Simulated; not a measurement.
# Bi4Cu4S8, r2SCAN: a self-consistent calculation at fixed positions

Program: an electronic-structure code (development build), plane waves with its own PAW datasets. The cell is strained, with displaced atoms. It was generated, and needn't be a real material.

## Input

Lengths are in Å, energies in eV and positions fractional. Keys for the starting density, mixing and convergence are left out.

```yaml
crystal:
  lattice:
    - [6.122117, -0.003169, -0.011609]
    - [-0.002013, 3.868296, 0.011687]
    - [-0.027506, 0.043598, 14.454166]
  atoms:
    - { symbol: Bi, position: [0.229656, 0.220668, 0.047867] }
    - { symbol: Bi, position: [0.304903, 0.776747, 0.556411] }
    - { symbol: Bi, position: [0.744582, 0.258426, 0.451742] }
    - { symbol: Bi, position: [0.77147, 0.767223, 0.930979] }
    - { symbol: Cu, position: [0.256302, 0.25643, 0.823032] }
    - { symbol: Cu, position: [0.257224, 0.770596, 0.316192] }
    - { symbol: Cu, position: [0.739974, 0.242049, 0.677717] }
    - { symbol: Cu, position: [0.748768, 0.749471, 0.1926] }
    - { symbol: S, position: [0.888756, 0.233786, 0.818817] }
    - { symbol: S, position: [0.594792, 0.732533, 0.32457] }
    - { symbol: S, position: [0.383542, 0.191812, 0.67616] }
    - { symbol: S, position: [0.126905, 0.692394, 0.171749] }
    - { symbol: S, position: [0.61417, 0.222015, 0.112257] }
    - { symbol: S, position: [0.870577, 0.727162, 0.59532] }
    - { symbol: S, position: [0.147043, 0.274583, 0.392497] }
    - { symbol: S, position: [0.358534, 0.751714, 0.912158] }
kpoints:
  mp_grid: { grid: [3, 5, 2], shift: [0.5, 0.0, 0.0] }
magnetization:
  spin_polarized: false
scf:
  occupations: { method: fermi_dirac, width: 0.0569 }
  lower_state_search: "off"
hamiltonian:
  pseudopotentials: { kind: paw }
  xc: r2scan
basis:
  ecutwfc: 500
```

## Result

- Free energy: -83419.9446 eV per cell, -5213.7465 eV per atom (its zero depends on the PAW datasets)
- Energy extrapolated to zero smearing: -83419.9396 eV per cell
- Valence electrons: 184
- k-points at the start of the run: 16
- Spin: not polarised

Electrons near each atom are the smooth valence density's integral over a sphere (radii in Å: Bi 1.40, Cu 1.40, S 1.32). The spheres may overlap, only waves up to 11 Å⁻¹ are summed, and the values aren't ionic charges.

| Atom | Electrons |
|---|---|
| Bi 1 | 12.75 |
| Bi 2 | 12.72 |
| Bi 3 | 12.68 |
| Bi 4 | 12.73 |
| Cu 5 | 18.68 |
| Cu 6 | 18.96 |
| Cu 7 | 18.80 |
| Cu 8 | 18.74 |
| S 9 | 5.48 |
| S 10 | 5.57 |
| S 11 | 5.53 |
| S 12 | 5.40 |
| S 13 | 5.34 |
| S 14 | 5.35 |
| S 15 | 5.34 |
| S 16 | 5.44 |

Long-wave Fourier components of the smooth valence density, as the integral over the cell of the density times exp(-iG·r), in electrons:

| h k l | d, Å | Re | Im |
|---|---|---|---|
| 0 0 1 | 14.454 | -1.32 | 0.47 |
| 0 0 2 | 7.227 | -14.2 | 2.36 |
| 1 0 0 | 6.122 | -5.13 | -1.07 |
| 1 0 -1 | 5.645 | 5.32 | -4.15 |
| 1 0 1 | 5.630 | 2.22 | -4.63 |
| 0 0 3 | 4.818 | -1.00 | 9.53 |
| 1 0 -2 | 4.680 | -24.9 | -5.23 |
| 1 0 2 | 4.663 | 26.5 | -0.02 |
| 0 1 0 | 3.868 | 5.71 | -0.09 |
| 1 0 -3 | 3.793 | -2.05 | -2.26 |
| 1 0 3 | 3.779 | -9.21 | -6.69 |
| 0 1 1 | 3.742 | 49.3 | 0.79 |
| 0 1 -1 | 3.731 | -48.0 | -2.27 |
| 0 0 4 | 3.614 | -15.5 | 0.64 |

This state isn't known to be the ground state.
